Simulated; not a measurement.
# Rh2Sb6, r2SCAN: a self-consistent calculation at fixed positions

Program: an electronic-structure code (development build), plane waves with its own PAW datasets. The cell is a known structure type with other elements put in, then strained and with its atoms displaced. It was generated, and needn't be a real material.

## Input

Lengths are in Å, energies in eV and positions fractional. Keys for the starting density, mixing and convergence are left out.

```yaml
crystal:
  lattice:
    - [3.49573, 0.008485, 0.015382]
    - [1.735756, -5.032956, -0.060907]
    - [-0.040509, -0.126592, -9.235412]
  atoms:
    - { symbol: Rh, position: [0.266314, 0.488414, 0.605236] }
    - { symbol: Rh, position: [0.756993, 0.481633, 0.143973] }
    - { symbol: Sb, position: [0.638428, 0.744023, 0.426794] }
    - { symbol: Sb, position: [0.398542, 0.271932, 0.928667] }
    - { symbol: Sb, position: [0.884961, 0.136646, 0.62897] }
    - { symbol: Sb, position: [0.949154, 0.946446, 0.164328] }
    - { symbol: Sb, position: [0.740595, 0.689842, 0.822423] }
    - { symbol: Sb, position: [0.4666, 0.222586, 0.321975] }
kpoints:
  mp_grid: { grid: [5, 4, 2], shift: [0.0, 0.0, 0.5] }
magnetization:
  spin_polarized: false
scf:
  occupations: { method: cold, width: 0.2948 }
  lower_state_search: "off"
hamiltonian:
  pseudopotentials: { kind: paw }
  xc: r2scan
basis:
  ecutwfc: 500
```

## Result

- Free energy: -51820.4073 eV per cell, -6477.5509 eV per atom (its zero depends on the PAW datasets)
- Energy extrapolated to zero smearing: -51820.4085 eV per cell
- Valence electrons: 124
- k-points at the start of the run: 20
- Spin: not polarised

Electrons near each atom are the smooth valence density's integral over a sphere (radii in Å: Rh 1.40, Sb 1.40). The spheres may overlap, only waves up to 11 Å⁻¹ are summed, and the values aren't ionic charges.

| Atom | Electrons |
|---|---|
| Rh 1 | 16.62 |
| Rh 2 | 16.39 |
| Sb 3 | 13.29 |
| Sb 4 | 13.15 |
| Sb 5 | 13.32 |
| Sb 6 | 13.44 |
| Sb 7 | 13.14 |
| Sb 8 | 13.56 |

Long-wave Fourier components of the smooth valence density, as the integral over the cell of the density times exp(-iG·r), in electrons:

| h k l | d, Å | Re | Im |
|---|---|---|---|
| 0 0 1 | 9.233 | -5.13 | -4.82 |
| 0 1 0 | 5.036 | -13.7 | -8.41 |
| 0 0 2 | 4.616 | -5.99 | -12.2 |
| 0 1 1 | 4.473 | -1.76 | -10.7 |
| 0 1 -1 | 4.371 | -0.18 | 4.42 |
| 0 1 2 | 3.450 | -11.4 | 4.78 |
| 0 1 -2 | 3.357 | 1.85 | -6.27 |
| 1 0 0 | 3.307 | -8.21 | 18.5 |
| 1 1 0 | 3.298 | -5.60 | 11.3 |
| 1 0 -1 | 3.131 | -5.94 | 3.20 |
| 1 1 1 | 3.106 | -7.24 | -7.93 |
| 1 1 -1 | 3.105 | 2.66 | -1.27 |
| 1 0 1 | 3.097 | 12.4 | 9.98 |
| 0 0 3 | 3.078 | -7.49 | 11.1 |

This state isn't known to be the ground state.
